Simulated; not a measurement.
# OC3H8, r2SCAN: a self-consistent calculation at fixed positions

Program: an electronic-structure code (development build), plane waves with its own PAW datasets. The system is an isolated atom, molecule or cluster in a periodic box.

## Input

Lengths are in Å, energies in eV and positions fractional. Keys for the starting density, mixing and convergence are left out.

```yaml
crystal:
  lattice:
    - [12.925548, 0.0, 0.0]
    - [0.0, 12.969335, 0.0]
    - [0.0, 0.0, 12.427841]
  atoms:
    - { symbol: O, position: [0.597584234, 0.511613702, 0.549201653] }
    - { symbol: C, position: [0.495984611, 0.552960749, 0.551365164] }
    - { symbol: C, position: [0.441589329, 0.519586081, 0.449749047] }
    - { symbol: C, position: [0.419276164, 0.3989203, 0.452467345] }
    - { symbol: H, position: [0.63516744, 0.548315091, 0.495415944] }
    - { symbol: H, position: [0.500445812, 0.636399188, 0.556604388] }
    - { symbol: H, position: [0.454967833, 0.524382796, 0.62055673] }
    - { symbol: H, position: [0.367630804, 0.556478489, 0.448036213] }
    - { symbol: H, position: [0.488010527, 0.537257491, 0.37944327] }
    - { symbol: H, position: [0.493874399, 0.363600812, 0.433626938] }
    - { symbol: H, position: [0.401042631, 0.379094149, 0.531264662] }
    - { symbol: H, position: [0.36483256, 0.382283653, 0.393584494] }
kpoints:
  mp_grid: { grid: [1, 1, 1], shift: [0.0, 0.0, 0.0] }
magnetization:
  spin_polarized: false
scf:
  occupations: { method: cold, width: 0.0123 }
  lower_state_search: "off"
hamiltonian:
  pseudopotentials: { kind: paw }
  xc: r2scan
basis:
  ecutwfc: 500
```

## Result

- Free energy: -1451.8090 eV per cell, -120.9841 eV per atom (its zero depends on the PAW datasets)
- Energy extrapolated to zero smearing: -1451.8090 eV per cell
- Valence electrons: 26
- k-points at the start of the run: 1
- Spin: not polarised

Electrons near each atom are the smooth valence density's integral over a sphere (radii in Å: O 0.95, C 1.06, H 0.66). The spheres may overlap, only waves up to 11 Å⁻¹ are summed, and the values aren't ionic charges.

| Atom | Electrons |
|---|---|
| O 1 | 6.01 |
| C 2 | 4.85 |
| C 3 | 4.66 |
| C 4 | 4.68 |
| H 5 | 1.10 |
| H 6 | 0.91 |
| H 7 | 0.91 |
| H 8 | 0.92 |
| H 9 | 0.89 |
| H 10 | 0.88 |
| H 11 | 0.95 |
| H 12 | 0.95 |

Long-wave Fourier components of the smooth valence density, as its integral over the cell times exp(-iG·r), in electrons:

| h k l | d, Å | Re | Im |
|---|---|---|---|
| 0 1 0 | 12.969 | -23.0 | -0.56 |
| 1 0 0 | 12.925 | -22.3 | -1.61 |
| 0 0 1 | 12.428 | -23.5 | -0.04 |
| 1 1 0 | 9.155 | 17.9 | 1.00 |
| 1 -1 0 | 9.155 | 21.6 | 0.58 |
| 0 1 1 | 8.973 | 19.1 | 0.23 |
| 0 1 -1 | 8.973 | 22.5 | 0.79 |
| 1 0 1 | 8.959 | 17.7 | 1.21 |
| 1 0 -1 | 8.959 | 22.7 | 1.34 |
| 1 1 1 | 7.371 | -12.5 | -0.10 |
| 1 1 -1 | 7.371 | -19.8 | -1.43 |
| 1 -1 1 | 7.371 | -18.8 | -0.39 |
| 1 -1 -1 | 7.371 | -20.3 | -0.28 |
| 0 2 0 | 6.485 | 15.8 | -0.29 |

This state isn't known to be the ground state.
